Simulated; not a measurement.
# Mo2Cu2O8, PBE with spin-orbit coupling: a self-consistent calculation at fixed positions

Program: an electronic-structure code (development build), plane waves with its own PAW datasets. The cell is a known structure type with other elements put in, at an estimated volume. It was generated, and needn't be a real material.

## Input

Lengths are in Å, energies in eV and positions fractional. Keys for the starting density, mixing and convergence are left out.

```yaml
crystal:
  lattice:
    - [4.684619, 0.0, 0.0]
    - [0.716223, 5.774863, 0.0]
    - [-0.20289, -0.115145, 4.859622]
  atoms:
    - { symbol: Mo, position: [0.02109, 0.17346, 0.25401] }
    - { symbol: Mo, position: [0.97891, 0.82654, 0.74599] }
    - { symbol: Cu, position: [0.4956, 0.6596, 0.2456] }
    - { symbol: Cu, position: [0.5044, 0.3404, 0.7544] }
    - { symbol: O, position: [0.251, 0.3543, 0.426] }
    - { symbol: O, position: [0.749, 0.6457, 0.574] }
    - { symbol: O, position: [0.217, 0.8825, 0.43] }
    - { symbol: O, position: [0.783, 0.1175, 0.57] }
    - { symbol: O, position: [0.734, 0.3803, 0.096] }
    - { symbol: O, position: [0.266, 0.6197, 0.904] }
    - { symbol: O, position: [0.783, 0.9075, 0.053] }
    - { symbol: O, position: [0.217, 0.0925, 0.947] }
kpoints:
  mp_grid: { grid: [4, 3, 4], shift: [0.0, 0.5, 0.0] }
magnetization:
  noncollinear: true
  spin_orbit: true
scf:
  occupations: { method: fermi_dirac }
hamiltonian:
  pseudopotentials: { kind: paw_fr }
  xc: pbe
basis:
  ecutwfc: 420
```

## Result

- Free energy: -27702.4149 eV per cell, -2308.5346 eV per atom (its zero depends on the PAW datasets)
- Energy extrapolated to zero smearing: -27702.3384 eV per cell
- Valence electrons: 114
- k-points at the start of the run: 26
- Spin: spinor wavefunctions, with every site's spin moment under 0.01 μB

Electrons near each atom are the smooth valence density's integral over a sphere (radii in Å: Mo 1.40, Cu 1.40, O 0.95). The spheres may overlap, only waves up to 11 Å⁻¹ are summed, and the values aren't ionic charges.

| Atom | Electrons |
|---|---|
| Mo 1 | 13.94 |
| Mo 2 | 13.94 |
| Cu 3 | 18.89 |
| Cu 4 | 18.89 |
| O 5 | 5.74 |
| O 6 | 5.74 |
| O 7 | 5.74 |
| O 8 | 5.74 |
| O 9 | 5.73 |
| O 10 | 5.73 |
| O 11 | 5.73 |
| O 12 | 5.73 |

Long-wave Fourier components of the smooth valence density, as the integral over the cell of the density times exp(-iG·r), in electrons:

| h k l | d, Å | Re | Im |
|---|---|---|---|
| 0 1 0 | 5.773 | -5.44 | 0.00 |
| 0 0 1 | 4.860 | 0.08 | 0.00 |
| 1 0 0 | 4.646 | -9.49 | 0.00 |
| 1 1 0 | 3.857 | 28.1 | 0.00 |
| 0 1 -1 | 3.762 | -7.68 | 0.00 |
| 0 1 1 | 3.675 | 7.66 | 0.00 |
| 1 0 -1 | 3.425 | 1.03 | 0.00 |
| 1 -1 0 | 3.421 | 29.0 | 0.00 |
| 1 0 1 | 3.295 | -4.72 | 0.00 |
| 1 1 -1 | 3.094 | 41.5 | 0.00 |
| 1 1 1 | 2.953 | -35.4 | 0.00 |
| 0 2 0 | 2.887 | -17.6 | 0.00 |
| 1 -1 -1 | 2.817 | -33.2 | 0.00 |
| 1 -1 1 | 2.779 | 32.0 | 0.00 |

A later search on this cell and these settings reached a state 8.2 meV per atom lower, so the state above isn't the ground state.
